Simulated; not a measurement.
# Er4As4, PBE: a self-consistent calculation at fixed positions

Program: an electronic-structure code (development build), plane waves with its own PAW datasets. The cell is strained, with displaced atoms. It was generated, and needn't be a real material.

## Input

Lengths are in Å, energies in eV and positions fractional. Keys for the starting density, mixing and convergence are left out.

```yaml
crystal:
  lattice:
    - [-2.914641, 2.777333, 5.800534]
    - [2.863522, -2.869525, 5.821071]
    - [2.862791, 2.797138, -0.035828]
  atoms:
    - { symbol: Er, position: [0.964439, 0.99485, 0.069287] }
    - { symbol: Er, position: [0.975037, 0.532047, 0.521982] }
    - { symbol: Er, position: [0.502101, 0.994016, 0.438427] }
    - { symbol: Er, position: [0.477958, 0.512292, 0.020597] }
    - { symbol: As, position: [0.265976, 0.229612, 0.05607] }
    - { symbol: As, position: [0.233968, 0.737878, 0.517778] }
    - { symbol: As, position: [0.77878, 0.252515, 0.499197] }
    - { symbol: As, position: [0.760455, 0.74646, 0.00877] }
kpoints:
  mp_grid: { grid: [3, 3, 5], shift: [0.5, 0.0, 0.0] }
magnetization:
  spin_polarized: false
scf:
  occupations: { method: fermi_dirac }
  lower_state_search: "off"
hamiltonian:
  pseudopotentials: { kind: paw }
  xc: pbe
basis:
  ecutwfc: 420
```

## Result

- Free energy: -67776.8935 eV per cell, -8472.1117 eV per atom (its zero depends on the PAW datasets)
- Energy extrapolated to zero smearing: -67775.8509 eV per cell
- Valence electrons: 148
- k-points at the start of the run: 23
- Spin: not polarised

Electrons near each atom are the smooth valence density's integral over a sphere (radii in Å: Er 1.40, As 1.40). The spheres may overlap, only waves up to 11 Å⁻¹ are summed, and the values aren't ionic charges.

| Atom | Electrons |
|---|---|
| Er 1 | 20.15 |
| Er 2 | 20.13 |
| Er 3 | 20.13 |
| Er 4 | 20.00 |
| As 5 | 14.20 |
| As 6 | 14.27 |
| As 7 | 14.23 |
| As 8 | 14.42 |

Long-wave Fourier components of the smooth valence density, as its integral over the cell times exp(-iG·r), in electrons:

| h k l | d, Å | Re | Im |
|---|---|---|---|
| 0 1 0 | 6.649 | 0.63 | 6.96 |
| 1 0 0 | 6.616 | 2.86 | 4.90 |
| 1 1 0 | 5.810 | -1.10 | 6.41 |
| 1 -1 0 | 4.038 | 0.21 | -0.34 |
| 0 0 1 | 4.001 | -0.99 | -17.0 |
| 1 2 0 | 3.500 | -8.24 | -0.35 |
| 2 1 0 | 3.485 | 5.40 | 2.22 |
| 1 0 -1 | 3.469 | -4.84 | -4.94 |
| 0 1 1 | 3.442 | -2.80 | -14.4 |
| 0 1 -1 | 3.415 | 5.81 | 12.1 |
| 1 0 1 | 3.380 | -6.68 | 3.23 |
| 0 2 0 | 3.324 | 17.6 | -10.9 |
| 1 1 -1 | 3.323 | 15.1 | 3.70 |
| 2 0 0 | 3.308 | 16.9 | 20.5 |

This state isn't known to be the ground state.
